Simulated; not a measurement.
# ZnPtC6N6, PBE: a self-consistent calculation at fixed positions

Program: an electronic-structure code (development build), plane waves with its own PAW datasets. The cell is strained, with displaced atoms. It was generated, and needn't be a real material.

## Input

Lengths are in Å, energies in eV and positions fractional. Keys for the starting density, mixing and convergence are left out.

```yaml
crystal:
  lattice:
    - [0.12973844, 5.19058704, 5.31870551]
    - [5.29147028, 0.13069507, 5.31774888]
    - [5.30992483, 5.20808496, 0.11224052]
  atoms:
    - { symbol: Zn, position: [0.49190773, 0.50990078, 0.49065666] }
    - { symbol: Pt, position: [0.00227151, 0.01729527, 0.98634526] }
    - { symbol: C, position: [0.19117226, 0.183094, 0.79985215] }
    - { symbol: C, position: [0.79889017, 0.8038077, 0.19965078] }
    - { symbol: C, position: [0.82083184, 0.18135986, 0.19896132] }
    - { symbol: C, position: [0.20131749, 0.80733425, 0.8037601] }
    - { symbol: C, position: [0.19507399, 0.80701643, 0.19668617] }
    - { symbol: C, position: [0.82001959, 0.18236442, 0.81568711] }
    - { symbol: "N", position: [0.29474843, 0.30149363, 0.70819699] }
    - { symbol: "N", position: [0.7099081, 0.71487313, 0.29294928] }
    - { symbol: "N", position: [0.7087554, 0.29922846, 0.29387993] }
    - { symbol: "N", position: [0.30573184, 0.70248028, 0.70216304] }
    - { symbol: "N", position: [0.30156657, 0.71667582, 0.30160375] }
    - { symbol: "N", position: [0.70612639, 0.30007885, 0.70061769] }
kpoints:
  mp_grid: { grid: [3, 3, 3], shift: [0.5, 0.5, 0.5] }
magnetization:
  spin_polarized: false
scf:
  occupations: { method: fermi_dirac }
  lower_state_search: "off"
hamiltonian:
  pseudopotentials: { kind: paw }
  xc: pbe
basis:
  ecutwfc: 420
```

## Result

- Free energy: -19640.6344 eV per cell, -1402.9025 eV per atom (its zero depends on the PAW datasets)
- Energy extrapolated to zero smearing: -19640.6344 eV per cell
- Valence electrons: 84
- k-points at the start of the run: 14
- Spin: not polarised

Electrons near each atom are the smooth valence density's integral over a sphere (radii in Å: Zn 1.40, Pt 1.40, C 1.06, N 1.02). The spheres may overlap, only waves up to 11 Å⁻¹ are summed, and the values aren't ionic charges.

| Atom | Electrons |
|---|---|
| Zn 1 | 11.55 |
| Pt 2 | 18.03 |
| C 3 | 4.75 |
| C 4 | 5.58 |
| C 5 | 4.88 |
| C 6 | 4.98 |
| C 7 | 4.91 |
| C 8 | 4.87 |
| N 9 | 5.26 |
| N 10 | 5.96 |
| N 11 | 5.43 |
| N 12 | 5.53 |
| N 13 | 5.53 |
| N 14 | 5.28 |

Long-wave Fourier components of the smooth valence density, as its integral over the cell times exp(-iG·r), in electrons:

| h k l | d, Å | Re | Im |
|---|---|---|---|
| 1 1 1 | 6.159 | 4.17 | -0.50 |
| 0 0 1 | 5.987 | 3.74 | 0.59 |
| 1 0 0 | 5.959 | 4.33 | -0.69 |
| 0 1 0 | 5.955 | 4.92 | -0.47 |
| 1 1 0 | 5.260 | 43.3 | -3.24 |
| 0 1 1 | 5.233 | 43.7 | -1.35 |
| 1 0 1 | 5.132 | 43.6 | 2.04 |
| 1 2 1 | 3.749 | 13.9 | -2.47 |
| 1 1 2 | 3.717 | 14.3 | 2.71 |
| 2 1 1 | 3.713 | 14.2 | 0.21 |
| 1 0 -1 | 3.672 | 13.3 | -0.95 |
| 0 1 -1 | 3.635 | 13.3 | -3.26 |
| 1 -1 0 | 3.613 | 14.1 | 3.21 |
| 2 2 1 | 3.209 | 2.20 | -3.17 |

This state isn't known to be the ground state.
